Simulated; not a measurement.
# Ba4Zn4F16Cd, r2SCAN: a self-consistent calculation at fixed positions

Program: an electronic-structure code (development build), plane waves with its own PAW datasets. The cell is a crystal's, with a point defect. It was generated, and needn't be a real material.

## Input

Lengths are in Å, energies in eV and positions fractional. Keys for the starting density, mixing and convergence are left out.

```yaml
crystal:
  lattice:
    - [4.438968, 0.024833, 6.274372]
    - [2.080723, -7.449122, 0.068754]
    - [4.014808, 0.012918, -5.969681]
  atoms:
    - { symbol: Ba, position: [0.152473, 0.272264, 0.696109] }
    - { symbol: Ba, position: [0.654162, 0.303618, 0.212614] }
    - { symbol: Ba, position: [0.059655, 0.6972, 0.108488] }
    - { symbol: Ba, position: [0.51999, 0.699761, 0.567757] }
    - { symbol: Zn, position: [0.232315, 0.171572, 0.208236] }
    - { symbol: Zn, position: [0.728972, 0.178089, 0.731149] }
    - { symbol: Zn, position: [0.044058, 0.816249, 0.54488] }
    - { symbol: Zn, position: [0.565257, 0.801191, 0.051005] }
    - { symbol: F, position: [0.274268, 0.396747, 0.085291] }
    - { symbol: F, position: [0.746146, 0.387408, 0.561811] }
    - { symbol: F, position: [0.168648, 0.588529, 0.48322] }
    - { symbol: F, position: [0.694773, 0.610291, 0.99855] }
    - { symbol: F, position: [0.030886, 0.368055, 0.318498] }
    - { symbol: F, position: [0.534297, 0.341412, 0.782021] }
    - { symbol: F, position: [0.450307, 0.682297, 0.216517] }
    - { symbol: F, position: [0.938305, 0.642512, 0.731103] }
    - { symbol: F, position: [0.391569, 0.058373, 0.053038] }
    - { symbol: F, position: [0.900627, 0.040053, 0.562517] }
    - { symbol: F, position: [0.166061, 0.952502, 0.337221] }
    - { symbol: F, position: [0.688045, 0.937664, 0.858804] }
    - { symbol: F, position: [0.471003, 0.134382, 0.460717] }
    - { symbol: F, position: [0.933061, 0.166483, 0.933908] }
    - { symbol: F, position: [0.251913, 0.8783, 0.784448] }
    - { symbol: F, position: [0.778212, 0.852398, 0.270764] }
    - { symbol: Cd, position: [0.958727, 0.382542, 0.98928] }
kpoints:
  mp_grid: { grid: [3, 3, 3], shift: [0.5, 0.5, 0.0] }
magnetization:
  spin_polarized: false
scf:
  occupations: { method: cold, width: 0.0249 }
  lower_state_search: "off"
hamiltonian:
  pseudopotentials: { kind: paw }
  xc: r2scan
basis:
  ecutwfc: 500
```

## Result

- Free energy: -58410.0873 eV per cell, -2336.4035 eV per atom (its zero depends on the PAW datasets)
- Energy extrapolated to zero smearing: -58410.0873 eV per cell
- Valence electrons: 220
- k-points at the start of the run: 14
- Spin: not polarised

Electrons near each atom are the smooth valence density's integral over a sphere (radii in Å: Ba 1.40, Zn 1.40, F 0.96, Cd 1.40). The spheres may overlap, only waves up to 11 Å⁻¹ are summed, and the values aren't ionic charges.

| Atom | Electrons |
|---|---|
| Ba 1 | 7.33 |
| Ba 2 | 7.32 |
| Ba 3 | 7.39 |
| Ba 4 | 7.30 |
| Zn 5 | 11.63 |
| Zn 6 | 12.23 |
| Zn 7 | 11.28 |
| Zn 8 | 11.77 |
| F 9 | 6.78 |
| F 10 | 6.77 |
| F 11 | 6.75 |
| F 12 | 6.79 |
| F 13 | 6.76 |
| F 14 | 6.73 |
| F 15 | 6.76 |
| F 16 | 6.71 |
| F 17 | 6.73 |
| F 18 | 6.74 |
| F 19 | 6.73 |
| F 20 | 6.73 |
| F 21 | 6.71 |
| F 22 | 6.99 |
| F 23 | 6.70 |
| F 24 | 6.73 |
| Cd 25 | 19.56 |

Long-wave Fourier components of the smooth valence density, as its integral over the cell times exp(-iG·r), in electrons:

| h k l | d, Å | Re | Im |
|---|---|---|---|
| 0 1 0 | 7.458 | 1.18 | -12.1 |
| 1 0 0 | 6.998 | 19.1 | 6.84 |
| 0 0 1 | 6.569 | 17.6 | -0.88 |
| 1 0 -1 | 6.110 | 18.4 | 1.78 |
| 1 1 0 | 5.801 | -10.3 | -14.8 |
| 0 1 1 | 5.555 | -5.36 | -8.26 |
| 1 -1 -1 | 4.730 | -5.94 | 38.4 |
| 1 1 -1 | 4.723 | -20.9 | -49.2 |
| 1 -1 0 | 4.609 | -14.0 | 4.90 |
| 0 1 -1 | 4.477 | -16.8 | -11.4 |
| 1 0 1 | 4.069 | -31.1 | 14.0 |
| 1 1 1 | 4.050 | -42.9 | -8.20 |
| 2 0 -1 | 3.747 | 6.49 | 9.43 |
| 0 2 0 | 3.729 | -26.8 | 14.1 |

This state isn't known to be the ground state.
